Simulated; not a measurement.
# Zn4Se4, PBE: a self-consistent calculation at fixed positions

Program: an electronic-structure code (development build), plane waves with its own PAW datasets. The cell is a slab in vacuum. It was generated, and needn't be a real material.

## Input

Lengths are in Å, energies in eV and positions fractional. Keys for the starting density, mixing and convergence are left out.

```yaml
crystal:
  lattice:
    - [3.871826, 0.0, 0.0]
    - [0.233748, 5.248066, 0.0]
    - [0.0, 0.0, 19.301256]
  atoms:
    - { symbol: Zn, position: [0.724726, 0.234327, 0.062675] }
    - { symbol: Zn, position: [0.235241, 0.700397, 0.146349] }
    - { symbol: Zn, position: [0.696096, 0.216321, 0.236116] }
    - { symbol: Zn, position: [0.249507, 0.723836, 0.345125] }
    - { symbol: Se, position: [0.709845, 0.771347, 0.040991] }
    - { symbol: Se, position: [0.189986, 0.217017, 0.146648] }
    - { symbol: Se, position: [0.664298, 0.742123, 0.249509] }
    - { symbol: Se, position: [0.155175, 0.197937, 0.346552] }
kpoints:
  mp_grid: { grid: [5, 4, 1], shift: [0.5, 0.5, 0.0] }
magnetization:
  spin_polarized: false
scf:
  occupations: { method: fermi_dirac }
  lower_state_search: "off"
hamiltonian:
  pseudopotentials: { kind: paw }
  xc: pbe
basis:
  ecutwfc: 420
```

## Result

- Free energy: -35153.8881 eV per cell, -4394.2360 eV per atom (its zero depends on the PAW datasets)
- Energy extrapolated to zero smearing: -35153.8539 eV per cell
- Valence electrons: 112
- k-points at the start of the run: 10
- Spin: not polarised

Electrons near each atom are the smooth valence density's integral over a sphere (radii in Å: Zn 1.40, Se 1.40). The spheres may overlap, only waves up to 11 Å⁻¹ are summed, and the values aren't ionic charges.

| Atom | Electrons |
|---|---|
| Zn 1 | 11.08 |
| Zn 2 | 11.05 |
| Zn 3 | 11.11 |
| Zn 4 | 10.99 |
| Se 5 | 14.90 |
| Se 6 | 15.19 |
| Se 7 | 15.08 |
| Se 8 | 14.88 |

Long-wave Fourier components of the smooth valence density, as its integral over the cell times exp(-iG·r), in electrons:

| h k l | d, Å | Re | Im |
|---|---|---|---|
| 0 0 1 | 19.301 | 28.4 | -81.0 |
| 0 0 2 | 9.651 | -21.9 | -18.5 |
| 0 0 3 | 6.434 | 12.7 | -10.5 |
| 0 1 0 | 5.248 | 6.87 | 0.56 |
| 0 1 1 | 5.064 | -0.97 | -1.59 |
| 0 1 -1 | 5.064 | 3.17 | 7.11 |
| 0 0 4 | 4.825 | -7.96 | -21.9 |
| 0 1 2 | 4.610 | -2.65 | 3.63 |
| 0 1 -2 | 4.610 | 2.71 | 1.79 |
| 0 1 3 | 4.067 | -1.98 | 7.12 |
| 0 1 -3 | 4.067 | 9.69 | 9.77 |
| 1 0 0 | 3.868 | -1.63 | 0.24 |
| 0 0 5 | 3.860 | -1.39 | 1.77 |
| 1 0 1 | 3.793 | -12.0 | 20.1 |

This state isn't known to be the ground state.
